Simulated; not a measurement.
# Pt2CuAs2Br8, r2SCAN: a self-consistent calculation at fixed positions

Program: an electronic-structure code (development build), plane waves with its own PAW datasets. The cell is a known structure type with other elements put in, then strained and with its atoms displaced. It was generated, and needn't be a real material.

## Input

Lengths are in Å, energies in eV and positions fractional. Keys for the starting density, mixing and convergence are left out.

```yaml
crystal:
  lattice:
    - [6.504172, 0.00211, 0.00213]
    - [0.604472, 8.633852, -0.005625]
    - [-2.590546, -2.264203, 5.84331]
  atoms:
    - { symbol: Pt, position: [0.226902, 0.190058, 0.734344] }
    - { symbol: Pt, position: [0.774234, 0.814267, 0.274931] }
    - { symbol: Cu, position: [0.497786, 0.501929, 0.498643] }
    - { symbol: As, position: [0.862896, 0.278129, 0.14412] }
    - { symbol: As, position: [0.132318, 0.725425, 0.858538] }
    - { symbol: Br, position: [0.1835, 0.335506, 0.124243] }
    - { symbol: Br, position: [0.824172, 0.664788, 0.873512] }
    - { symbol: Br, position: [0.912775, 0.123862, 0.339997] }
    - { symbol: Br, position: [0.090394, 0.872308, 0.664015] }
    - { symbol: Br, position: [0.646357, 0.157813, 0.793521] }
    - { symbol: Br, position: [0.359741, 0.844515, 0.204905] }
    - { symbol: Br, position: [0.728068, 0.509228, 0.291167] }
    - { symbol: Br, position: [0.271858, 0.490212, 0.705024] }
kpoints:
  mp_grid: { grid: [3, 3, 3], shift: [0.0, 0.5, 0.0] }
magnetization:
  spin_polarized: false
scf:
  occupations: { method: fermi_dirac, width: 0.1131 }
  lower_state_search: "off"
hamiltonian:
  pseudopotentials: { kind: paw }
  xc: r2scan
basis:
  ecutwfc: 500
```

## Result

- Free energy: -63767.0920 eV per cell, -4905.1609 eV per atom (its zero depends on the PAW datasets)
- Energy extrapolated to zero smearing: -63767.0092 eV per cell
- Valence electrons: 141
- k-points at the start of the run: 14
- Spin: not polarised

Electrons near each atom are the smooth valence density's integral over a sphere (radii in Å: Pt 1.40, Cu 1.40, As 1.40, Br 1.40). The spheres may overlap, only waves up to 11 Å⁻¹ are summed, and the values aren't ionic charges.

| Atom | Electrons |
|---|---|
| Pt 1 | 16.95 |
| Pt 2 | 16.96 |
| Cu 3 | 18.37 |
| As 4 | 14.98 |
| As 5 | 15.10 |
| Br 6 | 6.33 |
| Br 7 | 6.37 |
| Br 8 | 6.42 |
| Br 9 | 6.48 |
| Br 10 | 6.32 |
| Br 11 | 6.35 |
| Br 12 | 6.39 |
| Br 13 | 6.35 |

Long-wave Fourier components of the smooth valence density, as its integral over the cell times exp(-iG·r), in electrons:

| h k l | d, Å | Re | Im |
|---|---|---|---|
| 0 1 0 | 8.049 | -13.1 | 0.11 |
| 1 0 0 | 5.993 | 10.3 | -0.10 |
| 0 0 1 | 5.843 | -3.07 | -0.07 |
| 0 1 -1 | 5.838 | 5.19 | -0.77 |
| 1 0 -1 | 5.326 | -20.7 | -1.16 |
| 1 1 -1 | 5.094 | 4.90 | 0.05 |
| 1 -1 0 | 4.998 | 24.5 | 0.16 |
| 1 1 0 | 4.636 | 10.7 | 0.71 |
| 0 1 1 | 4.079 | 13.8 | -0.71 |
| 0 2 -1 | 4.074 | -63.1 | 1.29 |
| 0 2 0 | 4.024 | -24.0 | 0.71 |
| 1 -1 -1 | 3.990 | -52.5 | -1.34 |
| 1 2 -1 | 3.709 | 29.0 | -0.27 |
| 1 -1 1 | 3.631 | -11.6 | -1.03 |

This state isn't known to be the ground state.
